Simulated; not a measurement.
# CeHg2, PBE with spin-orbit coupling: a self-consistent calculation at fixed positions

Program: an electronic-structure code (development build), plane waves with its own PAW datasets. The cell matches entry 1525027 of the Crystallography Open Database, at 1.008 times its volume per atom.

## Input

Lengths are in Å, energies in eV and positions fractional. Keys for the starting density, mixing and convergence are left out.

```yaml
crystal:
  lattice:
    - [4.955923, 0.0, 0.0]
    - [-2.477961, 4.291957, 0.0]
    - [0.0, 0.0, 3.549973]
  atoms:
    - { symbol: Ce, position: [0.0, 0.0, 0.0] }
    - { symbol: Hg, position: [0.3333, 0.6667, 0.5] }
    - { symbol: Hg, position: [0.6666, 0.3333, 0.5] }
kpoints:
  mp_grid: { grid: [4, 4, 5], shift: [0.0, 0.0, 0.0] }
magnetization:
  noncollinear: true
  spin_orbit: true
scf:
  occupations: { method: fermi_dirac }
hamiltonian:
  pseudopotentials: { kind: paw_fr }
  xc: pbe
basis:
  ecutwfc: 420
```

## Result

- Free energy: -34291.0151 eV per cell, -11430.3384 eV per atom (its zero depends on the PAW datasets)
- Energy extrapolated to zero smearing: -34290.8852 eV per cell
- Valence electrons: 52
- k-points at the start of the run: 21
- Spin: spinor wavefunctions, with every site's spin moment under 0.01 μB

Electrons near each atom are the smooth valence density's integral over a sphere (radii in Å: Ce 1.40, Hg 1.40). The spheres may overlap, only waves up to 11 Å⁻¹ are summed, and the values aren't ionic charges.

| Atom | Electrons |
|---|---|
| Ce 1 | 9.30 |
| Hg 2 | 18.68 |
| Hg 3 | 18.68 |

Long-wave Fourier components of the smooth valence density, as its integral over the cell times exp(-iG·r), in electrons:

| h k l | d, Å | Re | Im |
|---|---|---|---|
| 0 1 0 | 4.292 | -8.49 | 0.00 |
| 1 0 0 | 4.292 | -8.49 | 0.00 |
| 1 -1 0 | 4.292 | -8.49 | 0.00 |
| 0 0 1 | 3.550 | -22.5 | 0.00 |
| 0 1 1 | 2.736 | 15.3 | 0.00 |
| 0 1 -1 | 2.736 | 15.3 | 0.00 |
| 1 0 1 | 2.736 | 15.3 | 0.00 |
| 1 0 -1 | 2.736 | 15.3 | 0.00 |
| 1 -1 1 | 2.736 | 15.3 | 0.00 |
| 1 -1 -1 | 2.736 | 15.3 | 0.00 |
| 1 1 0 | 2.478 | 23.7 | 0.01 |
| 1 -2 0 | 2.478 | 23.7 | 0.01 |
| 2 -1 0 | 2.478 | 23.7 | 0.01 |
| 0 2 0 | 2.146 | -6.48 | 0.00 |

A later search on this cell and these settings reached a state 13 meV per atom lower, so the state above isn't the ground state. An open f shell has many self-consistent states, and a run often ends in a higher one.
